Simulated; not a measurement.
# S2SmRb, PBE +U: a self-consistent calculation at fixed positions

Program: an electronic-structure code (development build), plane waves with its own PAW datasets. The cell is a known structure type with other elements put in, then strained and with its atoms displaced. It was generated, and needn't be a real material.

## Input

Lengths are in Å, energies in eV and positions fractional. Keys for the starting density, mixing and convergence are left out.

```yaml
crystal:
  lattice:
    - [4.073991, -0.084193, -0.001067]
    - [-2.109909, 3.651183, 0.042152]
    - [0.046576, -2.314449, 7.601318]
  atoms:
    - { symbol: S, position: [0.157336, 0.443206, 0.718649] }
    - { symbol: S, position: [0.788285, 0.603298, 0.284737] }
    - { symbol: Sm, position: [0.559931, 0.033466, 0.502979] }
    - { symbol: Rb, position: [0.970525, 0.97454, 0.9799] }
kpoints:
  mp_grid: { grid: [5, 5, 3], shift: [0.5, 0.0, 0.5] }
magnetization:
  spin_polarized: true
scf:
  occupations: { method: fermi_dirac }
hamiltonian:
  pseudopotentials: { kind: paw }
  xc: pbe
  hubbard:
    projectors: all-electron-ortho-atomic
    sites: [{ species: Sm, l: f, u_eff: 4.43 }]
basis:
  ecutwfc: 420
```

## Result

- Free energy: -13321.3278 eV per cell, -3330.3320 eV per atom (its zero depends on the PAW datasets)
- Energy extrapolated to zero smearing: -13321.3254 eV per cell
- Valence electrons: 37
- k-points at the start of the run: 38
- Spin: collinear
- Total spin moment of the cell: about 5.0 μB

Electrons near each atom are the smooth valence density's integral over a sphere (radii in Å: S 1.32, Sm 1.40, Rb 1.40). The spheres may overlap, only waves up to 11 Å⁻¹ are summed, and the values aren't ionic charges. The spin moments are the program's own, from other spheres that don't overlap.

| Atom | Electrons | Spin moment, μB |
|---|---|---|
| S 1 | 5.43 | -0.06 |
| S 2 | 5.33 | -0.07 |
| Sm 3 | 13.61 | 5.01 |
| Rb 4 | 7.51 | 0.00 |

Eigenvalues of the Hubbard occupation matrices (spin up; spin down):

- Sm 3 4f: 0.04 0.10 1.00 1.00 1.00 1.00 1.00; 0.00 0.00 0.00 0.00 0.01 0.01 0.02

Long-wave Fourier components of the smooth valence density, as its integral over the cell times exp(-iG·r), in electrons:

| h k l | d, Å | Re | Im |
|---|---|---|---|
| 0 0 1 | 7.628 | -8.67 | 1.23 |
| 0 0 2 | 3.814 | 8.74 | 1.10 |
| 1 -1 0 | 3.571 | -4.10 | 2.01 |
| 0 1 -1 | 3.549 | -6.71 | 2.35 |
| 0 1 0 | 3.463 | 8.58 | -0.40 |
| 1 0 0 | 3.451 | -1.46 | 4.94 |
| 1 -1 1 | 3.431 | 8.05 | -3.06 |
| 1 0 -1 | 3.323 | 7.45 | -4.20 |
| 1 -1 -1 | 3.069 | 18.1 | 0.04 |
| 0 1 -2 | 3.019 | 18.2 | -2.55 |
| 1 0 1 | 2.992 | 16.1 | -1.28 |
| 0 1 1 | 2.865 | -1.02 | 2.45 |
| 1 -1 2 | 2.818 | -2.73 | 3.17 |
| 1 0 -2 | 2.757 | -3.72 | 2.46 |

This state isn't known to be the ground state. An open f shell has many self-consistent states, and a run often ends in a higher one.
